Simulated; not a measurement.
# H4Ca8N4, a composed functional: a self-consistent calculation at fixed positions

Program: an electronic-structure code (development build), plane waves with its own PAW datasets. The cell is strained, with displaced atoms. It was generated, and needn't be a real material.

## Input

Lengths are in Å, energies in eV and positions fractional. Keys for the starting density, mixing and convergence are left out.

```yaml
crystal:
  lattice:
    - [-0.018949, 4.948295, 5.041536]
    - [5.240839, -0.036819, 5.059405]
    - [5.278934, 5.00426, -0.074914]
  atoms:
    - { symbol: H, position: [0.989994, 0.006594, 0.000292] }
    - { symbol: H, position: [0.515397, 0.996499, 0.007261] }
    - { symbol: H, position: [0.992692, 0.985075, 0.513397] }
    - { symbol: H, position: [0.98685, 0.507302, 0.994016] }
    - { symbol: Ca, position: [0.256108, 0.253091, 0.243406] }
    - { symbol: Ca, position: [0.225604, 0.756043, 0.766143] }
    - { symbol: Ca, position: [0.23589, 0.244152, 0.761543] }
    - { symbol: Ca, position: [0.74358, 0.252711, 0.745912] }
    - { symbol: Ca, position: [0.767177, 0.24777, 0.260471] }
    - { symbol: Ca, position: [0.76088, 0.749456, 0.738167] }
    - { symbol: Ca, position: [0.247898, 0.735301, 0.259114] }
    - { symbol: Ca, position: [0.734401, 0.777216, 0.27239] }
    - { symbol: "N", position: [0.492059, 0.487815, 0.50574] }
    - { symbol: "N", position: [0.986644, 0.510722, 0.494105] }
    - { symbol: "N", position: [0.502488, 0.501582, 0.00948] }
    - { symbol: "N", position: [0.512989, 0.978577, 0.511843] }
kpoints:
  mp_grid: { grid: [3, 3, 3], shift: [0.0, 0.0, 0.5] }
magnetization:
  spin_polarized: false
scf:
  occupations: { method: fermi_dirac }
  lower_state_search: "off"
hamiltonian:
  pseudopotentials: { kind: paw }
  xc: { exchange: r2scan, correlation: pbe }
basis:
  ecutwfc: 500
```

## Result

- Free energy: -16188.5705 eV per cell, -1011.7857 eV per atom (its zero depends on the PAW datasets)
- Energy extrapolated to zero smearing: -16188.5322 eV per cell
- Valence electrons: 104
- k-points at the start of the run: 14
- Spin: not polarised

Electrons near each atom are the smooth valence density's integral over a sphere (radii in Å: H 0.66, Ca 1.40, N 1.02). The spheres may overlap, only waves up to 11 Å⁻¹ are summed, and the values aren't ionic charges.

| Atom | Electrons |
|---|---|
| H 1 | 0.65 |
| H 2 | 0.64 |
| H 3 | 0.65 |
| H 4 | 0.65 |
| Ca 5 | 8.45 |
| Ca 6 | 8.43 |
| Ca 7 | 8.45 |
| Ca 8 | 8.48 |
| Ca 9 | 8.46 |
| Ca 10 | 8.53 |
| Ca 11 | 8.52 |
| Ca 12 | 8.58 |
| N 13 | 4.66 |
| N 14 | 4.70 |
| N 15 | 4.65 |
| N 16 | 4.69 |

Long-wave Fourier components of the smooth valence density, as its integral over the cell times exp(-iG·r), in electrons:

| h k l | d, Å | Re | Im |
|---|---|---|---|
| 0 0 1 | 5.970 | -9.31 | 0.18 |
| 0 1 0 | 5.913 | -7.13 | 0.67 |
| 1 0 0 | 5.881 | -6.07 | 1.00 |
| 1 1 1 | 5.853 | 9.05 | -0.77 |
| 0 1 1 | 5.269 | -0.23 | -1.60 |
| 1 1 0 | 5.087 | -0.10 | 2.09 |
| 1 0 1 | 4.994 | -0.14 | -1.89 |
| 1 0 -1 | 3.680 | 0.30 | -4.86 |
| 1 2 1 | 3.640 | 0.57 | 5.49 |
| 1 1 2 | 3.631 | -0.12 | -0.43 |
| 1 -1 0 | 3.618 | -0.03 | 1.35 |
| 0 1 -1 | 3.597 | -0.03 | -2.21 |
| 2 1 1 | 3.531 | -0.17 | -0.87 |
| 0 1 2 | 3.170 | -8.22 | 0.90 |

This state isn't known to be the ground state.
